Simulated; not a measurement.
# LiZnP, PBE: a self-consistent calculation at fixed positions

Program: an electronic-structure code (development build), plane waves with its own PAW datasets. The cell is a slab in vacuum. It was generated, and needn't be a real material.

## Input

Lengths are in Å, energies in eV and positions fractional. Keys for the starting density, mixing and convergence are left out.

```yaml
crystal:
  lattice:
    - [3.988487, 0.0, 0.0]
    - [-1.994537, -3.483697, 0.0]
    - [0.0, 0.0, 20.48337946]
  atoms:
    - { symbol: Li, position: [0.190552, 0.863399, 0.45735773] }
    - { symbol: Zn, position: [0.489325, 0.510549, 0.54264227] }
    - { symbol: P, position: [0.845809, 0.207263, 0.47690309] }
kpoints:
  mp_grid: { grid: [5, 5, 1], shift: [0.0, 0.5, 0.0] }
magnetization:
  spin_polarized: false
scf:
  occupations: { method: fermi_dirac }
hamiltonian:
  pseudopotentials: { kind: paw }
  xc: pbe
basis:
  ecutwfc: 420
efield:
  axis: 3
  dipole_correction: true
```

## Result

- Free energy: -4279.1520 eV per cell, -1426.3840 eV per atom (its zero depends on the PAW datasets)
- Energy extrapolated to zero smearing: -4279.1458 eV per cell
- Valence electrons: 20
- k-points at the start of the run: 13
- Spin: not polarised

Electrons near each atom are the smooth valence density's integral over a sphere (radii in Å: Li 1.40, Zn 1.40, P 1.39). The spheres may overlap, only waves up to 11 Å⁻¹ are summed, and the values aren't ionic charges.

| Atom | Electrons |
|---|---|
| Li 1 | 3.00 |
| Zn 2 | 10.90 |
| P 3 | 4.39 |

Long-wave Fourier components of the smooth valence density, as its integral over the cell times exp(-iG·r), in electrons:

| h k l | d, Å | Re | Im |
|---|---|---|---|
| 0 0 1 | 20.483 | -19.2 | 1.64 |
| 0 0 2 | 10.242 | 16.8 | -3.11 |
| 0 0 3 | 6.828 | -13.4 | 4.27 |
| 0 0 4 | 5.121 | 9.32 | -5.03 |
| 0 0 5 | 4.097 | -5.13 | 5.34 |
| 0 1 0 | 3.484 | -7.06 | -0.23 |
| 1 -1 0 | 3.462 | 6.43 | 1.28 |
| 1 0 0 | 3.461 | -6.88 | -0.46 |
| 0 1 1 | 3.434 | 6.68 | -2.51 |
| 0 1 -1 | 3.434 | 6.85 | 2.98 |
| 0 0 6 | 3.414 | 1.24 | -5.22 |
| 1 -1 1 | 3.413 | -6.65 | 1.52 |
| 1 -1 -1 | 3.413 | -5.65 | -3.99 |
| 1 0 1 | 3.413 | 6.55 | -2.26 |

This state isn't known to be the ground state.
